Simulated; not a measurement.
# ZnAg, PBE: a self-consistent calculation at fixed positions

Program: an electronic-structure code (development build), plane waves with its own PAW datasets. The cell is disordered. It was generated, and needn't be a real material.

## Input

Lengths are in Å, energies in eV and positions fractional. Keys for the starting density, mixing and convergence are left out.

```yaml
crystal:
  lattice:
    - [3.410202, -0.121239, 0.355792]
    - [0.371318, 3.398318, 0.027373]
    - [0.36861, -0.097446, 2.687581]
  atoms:
    - { symbol: Zn, position: [0.007297, 0.578947, 0.076787] }
    - { symbol: Ag, position: [0.613329, 0.114108, 0.696369] }
kpoints:
  mp_grid: { grid: [5, 5, 7], shift: [0.0, 0.5, 0.0] }
magnetization:
  spin_polarized: false
scf:
  occupations: { method: fermi_dirac }
  lower_state_search: "off"
hamiltonian:
  pseudopotentials: { kind: paw }
  xc: pbe
basis:
  ecutwfc: 420
```

## Result

- Free energy: -10909.1150 eV per cell, -5454.5575 eV per atom (its zero depends on the PAW datasets)
- Energy extrapolated to zero smearing: -10909.1058 eV per cell
- Valence electrons: 31
- k-points at the start of the run: 88
- Spin: not polarised

Electrons near each atom are the smooth valence density's integral over a sphere (radii in Å: Zn 1.40, Ag 1.40). The spheres may overlap, only waves up to 11 Å⁻¹ are summed, and the values aren't ionic charges.

| Atom | Electrons |
|---|---|
| Zn 1 | 11.48 |
| Ag 2 | 18.35 |

Long-wave Fourier components of the smooth valence density, as its integral over the cell times exp(-iG·r), in electrons:

| h k l | d, Å | Re | Im |
|---|---|---|---|
| 0 1 0 | 3.408 | 2.42 | -4.73 |
| 1 0 0 | 3.321 | -1.34 | 8.44 |
| 0 0 1 | 2.635 | 3.14 | 7.09 |
| 1 1 0 | 2.478 | -7.90 | 14.4 |
| 1 0 1 | 2.359 | 2.50 | -13.1 |
| 1 -1 0 | 2.290 | -16.2 | -3.12 |
| 0 1 -1 | 2.117 | -14.4 | -4.33 |
| 0 1 1 | 2.053 | -0.42 | 13.4 |
| 1 1 1 | 1.965 | -10.5 | 1.62 |
| 1 -1 1 | 1.915 | -3.50 | -7.18 |
| 1 0 -1 | 1.858 | 11.9 | 6.25 |
| 0 2 0 | 1.704 | 3.90 | -11.0 |
| 1 1 -1 | 1.679 | 0.76 | -0.89 |
| 2 0 0 | 1.661 | 6.26 | -6.61 |

This state isn't known to be the ground state.
